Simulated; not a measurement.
# Os2P4H3CaRh, r2SCAN: a self-consistent calculation at fixed positions

Program: an electronic-structure code (development build), plane waves with its own PAW datasets. The cell is a stack of two films. It was generated, and needn't be a real material.

## Input

Lengths are in Å, energies in eV and positions fractional. Keys for the starting density, mixing and convergence are left out.

```yaml
crystal:
  lattice:
    - [4.362123, 0.017093, -0.015289]
    - [-0.012803, -3.340098, 0.008423]
    - [-0.034211, -0.025162, 9.828403]
  atoms:
    - { symbol: Os, position: [0.30065, 0.501888, 0.157163] }
    - { symbol: Os, position: [0.827354, 0.00245, 0.472955] }
    - { symbol: P, position: [0.463691, 0.496737, 0.39096] }
    - { symbol: P, position: [0.150129, 0.49712, 0.550439] }
    - { symbol: P, position: [0.982081, 0.993471, 0.240688] }
    - { symbol: P, position: [0.665582, 0.001749, 0.079133] }
    - { symbol: H, position: [0.024928, 0.062804, 0.721533] }
    - { symbol: H, position: [0.017647, 0.557051, 0.897362] }
    - { symbol: H, position: [0.525604, 0.082488, 0.896249] }
    - { symbol: Ca, position: [0.534342, 0.565283, 0.726007] }
    - { symbol: Rh, position: [0.033458, 0.078792, 0.891073] }
kpoints:
  mp_grid: { grid: [4, 5, 2], shift: [0.5, 0.0, 0.5] }
magnetization:
  spin_polarized: false
scf:
  occupations: { method: cold, width: 0.0362 }
  lower_state_search: "off"
hamiltonian:
  pseudopotentials: { kind: paw }
  xc: r2scan
total_charge: -1
basis:
  ecutwfc: 500
```

## Result

- Free energy: -34103.4341 eV per cell, -3100.3122 eV per atom (its zero depends on the PAW datasets)
- Energy extrapolated to zero smearing: -34103.4337 eV per cell
- Valence electrons: 83
- k-points at the start of the run: 20
- Spin: not polarised

Electrons near each atom are the smooth valence density's integral over a sphere (radii in Å: Os 1.40, P 1.39, H 0.66, Ca 1.40, Rh 1.40). The spheres may overlap, only waves up to 11 Å⁻¹ are summed, and the values aren't ionic charges.

| Atom | Electrons |
|---|---|
| Os 1 | 15.21 |
| Os 2 | 15.30 |
| P 3 | 5.13 |
| P 4 | 5.40 |
| P 5 | 5.33 |
| P 6 | 5.08 |
| H 7 | 0.67 |
| H 8 | 0.77 |
| H 9 | 0.61 |
| Ca 10 | 8.71 |
| Rh 11 | 16.61 |

Long-wave Fourier components of the smooth valence density, as its integral over the cell times exp(-iG·r), in electrons:

| h k l | d, Å | Re | Im |
|---|---|---|---|
| 0 0 1 | 9.828 | 2.36 | -1.78 |
| 0 0 2 | 4.914 | 4.07 | 3.48 |
| 1 0 0 | 4.362 | 9.18 | -2.40 |
| 1 0 -1 | 3.997 | 8.12 | -17.9 |
| 1 0 1 | 3.977 | -2.28 | -9.00 |
| 0 1 0 | 3.340 | 5.18 | -3.55 |
| 0 0 3 | 3.276 | -22.0 | -1.21 |
| 1 0 -2 | 3.273 | 18.6 | -5.22 |
| 1 0 2 | 3.251 | 2.75 | 24.5 |
| 0 1 1 | 3.167 | 0.25 | 1.36 |
| 0 1 -1 | 3.158 | -2.80 | -9.88 |
| 0 1 2 | 2.769 | 20.3 | 15.4 |
| 0 1 -2 | 2.756 | 9.35 | -21.3 |
| 1 -1 0 | 2.662 | 20.8 | 20.9 |

This state isn't known to be the ground state.
